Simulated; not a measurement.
# CeRu2Sn2, PBE: a self-consistent calculation at fixed positions

Program: an electronic-structure code (development build), plane waves with its own PAW datasets. The cell is a known structure type with other elements put in, then strained and with its atoms displaced. It was generated, and needn't be a real material.

## Input

Lengths are in Å, energies in eV and positions fractional. Keys for the starting density, mixing and convergence are left out.

```yaml
crystal:
  lattice:
    - [-0.005876, 4.411596, -0.000822]
    - [4.40528, -0.005876, 0.002804]
    - [2.196214, 2.203882, -5.476694]
  atoms:
    - { symbol: Ce, position: [0.028179, 0.924097, 0.054605] }
    - { symbol: Ru, position: [0.734341, 0.271671, 0.516408] }
    - { symbol: Ru, position: [0.270265, 0.781986, 0.528039] }
    - { symbol: Sn, position: [0.301903, 0.328084, 0.289734] }
    - { symbol: Sn, position: [0.55592, 0.647394, 0.775586] }
kpoints:
  mp_grid: { grid: [5, 5, 4], shift: [0.0, 0.5, 0.0] }
magnetization:
  spin_polarized: true
scf:
  occupations: { method: fermi_dirac }
hamiltonian:
  pseudopotentials: { kind: paw }
  xc: pbe
basis:
  ecutwfc: 420
```

## Result

- Free energy: -30380.1435 eV per cell, -6076.0287 eV per atom (its zero depends on the PAW datasets)
- Energy extrapolated to zero smearing: -30380.0110 eV per cell
- Valence electrons: 72
- k-points at the start of the run: 51
- Spin: collinear
- Total spin moment of the cell: about 0.7 μB

Electrons near each atom are the smooth valence density's integral over a sphere (radii in Å: Ce 1.40, Ru 1.40, Sn 1.40). The spheres may overlap, only waves up to 11 Å⁻¹ are summed, and the values aren't ionic charges. The spin moments are the program's own, from other spheres that don't overlap.

| Atom | Electrons | Spin moment, μB |
|---|---|---|
| Ce 1 | 9.33 | 0.64 |
| Ru 2 | 15.27 | -0.02 |
| Ru 3 | 15.44 | -0.02 |
| Sn 4 | 12.87 | 0.00 |
| Sn 5 | 12.80 | 0.00 |

Long-wave Fourier components of the smooth valence density, as its integral over the cell times exp(-iG·r), in electrons:

| h k l | d, Å | Re | Im |
|---|---|---|---|
| 0 0 1 | 5.478 | -19.9 | 1.08 |
| 1 0 1 | 4.093 | -3.98 | -7.35 |
| 1 0 0 | 4.092 | -8.75 | -7.37 |
| 0 1 0 | 4.089 | -4.01 | 2.25 |
| 0 1 1 | 4.085 | -11.3 | 3.60 |
| 1 -1 0 | 3.121 | -0.61 | -0.06 |
| 1 1 1 | 3.113 | 1.90 | 11.3 |
| 1 0 2 | 2.814 | 11.0 | -1.68 |
| 0 1 -1 | 2.813 | 15.6 | 6.67 |
| 1 0 -1 | 2.812 | 14.5 | 7.77 |
| 0 1 2 | 2.810 | 14.5 | -4.70 |
| 0 0 2 | 2.739 | 6.01 | -1.24 |
| 1 -1 1 | 2.713 | 15.7 | -3.50 |
| 1 -1 -1 | 2.711 | 22.3 | 5.19 |

This state isn't known to be the ground state. An open f shell has many self-consistent states, and a run often ends in a higher one.
